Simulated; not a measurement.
# F2Sr2Se2Cu2, PBEsol +U with spin-orbit coupling: a self-consistent calculation at fixed positions

Program: an electronic-structure code (development build), plane waves with its own PAW datasets. The cell matches entry 1528748 of the Crystallography Open Database, at 1.046 times its volume per atom.

## Input

Lengths are in Å, energies in eV and positions fractional. Keys for the starting density, mixing and convergence are left out.

```yaml
crystal:
  lattice:
    - [4.124248, 0.0, 0.0]
    - [0.0, 4.124248, 0.0]
    - [0.0, 0.0, 8.97529]
  atoms:
    - { symbol: F, position: [0.25, 0.75, 0.5] }
    - { symbol: F, position: [0.75, 0.25, 0.5] }
    - { symbol: Sr, position: [0.25, 0.25, 0.1601] }
    - { symbol: Sr, position: [0.75, 0.75, 0.8399] }
    - { symbol: Se, position: [0.25, 0.25, 0.6708] }
    - { symbol: Se, position: [0.75, 0.75, 0.3292] }
    - { symbol: Cu, position: [0.25, 0.75, 0.0], spin: 1, spin_axis: [0.0, 0.0, 1.0] }
    - { symbol: Cu, position: [0.75, 0.25, 0.0], spin: 1, spin_axis: [0.0, 0.0, 1.0] }
kpoints:
  mp_grid: { grid: [5, 5, 2], shift: [0.0, 0.0, 0.5] }
magnetization:
  noncollinear: true
  spin_orbit: true
scf:
  occupations: { method: fermi_dirac }
hamiltonian:
  pseudopotentials: { kind: paw_fr }
  xc: pbesol
  hubbard:
    projectors: all-electron-ortho-atomic
    sites: [{ species: Cu, l: d, u_eff: 2.29 }]
basis:
  ecutwfc: 420
```

## Result

- Free energy: -32606.7546 eV per cell, -4075.8443 eV per atom (its zero depends on the PAW datasets)
- Energy extrapolated to zero smearing: -32606.6151 eV per cell
- Valence electrons: 104
- k-points at the start of the run: 6
- Spin: spinor wavefunctions
- Total spin moment of the cell: about (0.0, 0.0, 1.2) μB

Electrons near each atom are the smooth valence density's integral over a sphere (radii in Å: F 0.96, Sr 1.40, Se 1.40, Cu 1.40). The spheres may overlap, only waves up to 11 Å⁻¹ are summed, and the values aren't ionic charges. The spin moments are the program's own, under a smooth weight round each atom that overlaps its neighbours', so an atom can show some of a neighbour's spin and they needn't add up to the total.

| Atom | Electrons | Spin moment (x, y, z), μB |
|---|---|---|
| F 1 | 6.54 | 0.00, 0.00, 0.15 |
| F 2 | 6.54 | 0.00, 0.00, 0.15 |
| Sr 3 | 8.40 | 0.00, 0.00, 0.02 |
| Sr 4 | 8.40 | 0.00, 0.00, 0.02 |
| Se 5 | 14.61 | 0.00, 0.00, 0.23 |
| Se 6 | 14.61 | 0.00, 0.00, 0.23 |
| Cu 7 | 18.71 | 0.00, 0.00, 0.02 |
| Cu 8 | 18.71 | 0.00, 0.00, 0.02 |

Eigenvalues of the Hubbard occupation matrices (spin and orbital together):

- Cu 7 3d: 0.98 0.98 0.99 0.99 0.99 0.99 0.99 0.99 0.99 0.99
- Cu 8 3d: 0.98 0.98 0.99 0.99 0.99 0.99 0.99 0.99 0.99 0.99

Long-wave Fourier components of the smooth valence density, as its integral over the cell times exp(-iG·r), in electrons:

| h k l | d, Å | Re | Im |
|---|---|---|---|
| 0 0 1 | 8.975 | 18.1 | 0.00 |
| 0 0 2 | 4.488 | 26.0 | 0.00 |
| 0 1 1 | 3.748 | 11.8 | 0.00 |
| 0 1 -1 | 3.748 | -11.8 | 0.00 |
| 1 0 1 | 3.748 | 11.8 | 0.00 |
| 1 0 -1 | 3.748 | -11.8 | 0.00 |
| 0 1 2 | 3.037 | -26.6 | 0.00 |
| 0 1 -2 | 3.037 | 26.6 | 0.00 |
| 1 0 2 | 3.037 | -26.6 | 0.00 |
| 1 0 -2 | 3.037 | 26.6 | 0.00 |
| 0 0 3 | 2.992 | 30.5 | 0.00 |
| 1 1 0 | 2.916 | 9.50 | 0.00 |
| 1 -1 0 | 2.916 | -9.50 | 0.00 |
| 1 1 1 | 2.773 | 22.8 | 0.00 |

This state isn't known to be the ground state.
